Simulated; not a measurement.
# Ge4Ce2, PBE: a self-consistent calculation at fixed positions

Program: an electronic-structure code (development build), plane waves with its own PAW datasets. The cell matches entry 1529991 of the Crystallography Open Database, at 0.994 times its volume per atom.

## Input

Lengths are in Å, energies in eV and positions fractional. Keys for the starting density, mixing and convergence are left out.

```yaml
crystal:
  lattice:
    - [-2.10097551, 2.10097551, 7.07744292]
    - [2.10097551, -2.10097551, 7.07744292]
    - [2.10097551, 2.10097551, -7.07744292]
  atoms:
    - { symbol: Ge, position: [0.415, 0.415, 0.0] }
    - { symbol: Ge, position: [0.165, 0.665, 0.5] }
    - { symbol: Ge, position: [0.335, 0.835, 0.5] }
    - { symbol: Ge, position: [0.585, 0.585, 0.0] }
    - { symbol: Ce, position: [0.0, 0.0, 0.0] }
    - { symbol: Ce, position: [0.75, 0.25, 0.5] }
kpoints:
  mp_grid: { grid: [5, 5, 6], shift: [0.5, 0.5, 0.0] }
magnetization:
  spin_polarized: true
scf:
  occupations: { method: fermi_dirac, width: 0.1324 }
hamiltonian:
  pseudopotentials: { kind: paw }
  xc: pbe
basis:
  ecutwfc: 420
```

## Result

- Free energy: -30334.4600 eV per cell, -5055.7433 eV per atom (its zero depends on the PAW datasets)
- Energy extrapolated to zero smearing: -30334.1518 eV per cell
- Valence electrons: 80
- k-points at the start of the run: 48
- Spin: collinear
- Total spin moment of the cell: about 0.9 μB

Electrons near each atom are the smooth valence density's integral over a sphere (radii in Å: Ge 1.40, Ce 1.40). The spheres may overlap, only waves up to 11 Å⁻¹ are summed, and the values aren't ionic charges. The spin moments are the program's own, from other spheres that don't overlap.

| Atom | Electrons | Spin moment, μB |
|---|---|---|
| Ge 1 | 13.30 | 0.00 |
| Ge 2 | 13.30 | 0.00 |
| Ge 3 | 13.30 | 0.00 |
| Ge 4 | 13.30 | 0.00 |
| Ce 5 | 9.42 | 0.41 |
| Ce 6 | 9.42 | 0.41 |

Long-wave Fourier components of the smooth valence density, as its integral over the cell times exp(-iG·r), in electrons:

| h k l | d, Å | Re | Im |
|---|---|---|---|
| 0 1 0 | 4.028 | -12.4 | 12.4 |
| 0 1 -1 | 4.028 | -12.4 | -12.4 |
| 1 0 0 | 4.028 | -12.4 | -12.4 |
| 1 0 -1 | 4.028 | -12.4 | 12.4 |
| 2 2 -2 | 3.539 | -11.0 | 0.00 |
| 1 2 -2 | 3.138 | 5.48 | -5.48 |
| 1 2 -1 | 3.138 | 5.49 | 5.49 |
| 2 1 -2 | 3.138 | 5.48 | 5.48 |
| 2 1 -1 | 3.138 | 5.49 | -5.49 |
| 0 2 -1 | 2.740 | 25.3 | 0.00 |
| 1 1 0 | 2.740 | 25.3 | 0.00 |
| 1 1 -2 | 2.740 | 25.3 | 0.00 |
| 2 0 -1 | 2.740 | 25.3 | 0.00 |
| 2 3 -3 | 2.348 | 17.4 | 17.4 |

This state isn't known to be the ground state. An open f shell has many self-consistent states, and a run often ends in a higher one.
